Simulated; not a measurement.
# Mg2Pd4, r2SCAN: a self-consistent calculation at fixed positions

Program: an electronic-structure code (development build), plane waves with its own PAW datasets. The cell is a known structure type with other elements put in, at an estimated volume. It was generated, and needn't be a real material.

## Input

Lengths are in Å, energies in eV and positions fractional. Keys for the starting density, mixing and convergence are left out.

```yaml
crystal:
  lattice:
    - [5.3181688, 0.0, 0.0]
    - [0.0, 5.3181688, 0.0]
    - [0.0, 0.0, 3.52131401]
  atoms:
    - { symbol: Mg, position: [0.0, 0.0, 0.0] }
    - { symbol: Mg, position: [0.5, 0.5, 0.5] }
    - { symbol: Pd, position: [0.3051, 0.3051, 0.0] }
    - { symbol: Pd, position: [0.1949, 0.8051, 0.5] }
    - { symbol: Pd, position: [0.6949, 0.6949, 0.0] }
    - { symbol: Pd, position: [0.8051, 0.1949, 0.5] }
kpoints:
  mp_grid: { grid: [4, 4, 5], shift: [0.0, 0.0, 0.0] }
magnetization:
  spin_polarized: false
scf:
  occupations: { method: fermi_dirac }
  lower_state_search: "off"
hamiltonian:
  pseudopotentials: { kind: paw }
  xc: r2scan
basis:
  ecutwfc: 500
```

## Result

- Free energy: -31792.6924 eV per cell, -5298.7821 eV per atom (its zero depends on the PAW datasets)
- Energy extrapolated to zero smearing: -31792.6712 eV per cell
- Valence electrons: 92
- k-points at the start of the run: 18
- Spin: not polarised

Electrons near each atom are the smooth valence density's integral over a sphere (radii in Å: Mg 1.40, Pd 1.40). The spheres may overlap, only waves up to 11 Å⁻¹ are summed, and the values aren't ionic charges.

| Atom | Electrons |
|---|---|
| Mg 1 | 10.31 |
| Mg 2 | 10.31 |
| Pd 3 | 17.37 |
| Pd 4 | 17.37 |
| Pd 5 | 17.37 |
| Pd 6 | 17.37 |

Long-wave Fourier components of the smooth valence density, as its integral over the cell times exp(-iG·r), in electrons:

| h k l | d, Å | Re | Im |
|---|---|---|---|
| 1 1 0 | 3.760 | 21.9 | 0.00 |
| 1 -1 0 | 3.760 | 21.9 | 0.00 |
| 0 1 1 | 2.936 | -1.58 | 0.00 |
| 0 1 -1 | 2.936 | -1.58 | 0.00 |
| 1 0 1 | 2.936 | -1.58 | 0.00 |
| 1 0 -1 | 2.936 | -1.58 | 0.00 |
| 0 2 0 | 2.659 | -18.9 | 0.00 |
| 2 0 0 | 2.659 | -18.9 | 0.00 |
| 1 1 1 | 2.570 | -36.0 | 0.00 |
| 1 1 -1 | 2.570 | -36.0 | 0.00 |
| 1 -1 1 | 2.570 | 36.0 | 0.00 |
| 1 -1 -1 | 2.570 | 36.0 | 0.00 |
| 1 2 0 | 2.378 | 22.5 | 0.00 |
| 1 -2 0 | 2.378 | -22.5 | 0.00 |

This state isn't known to be the ground state.
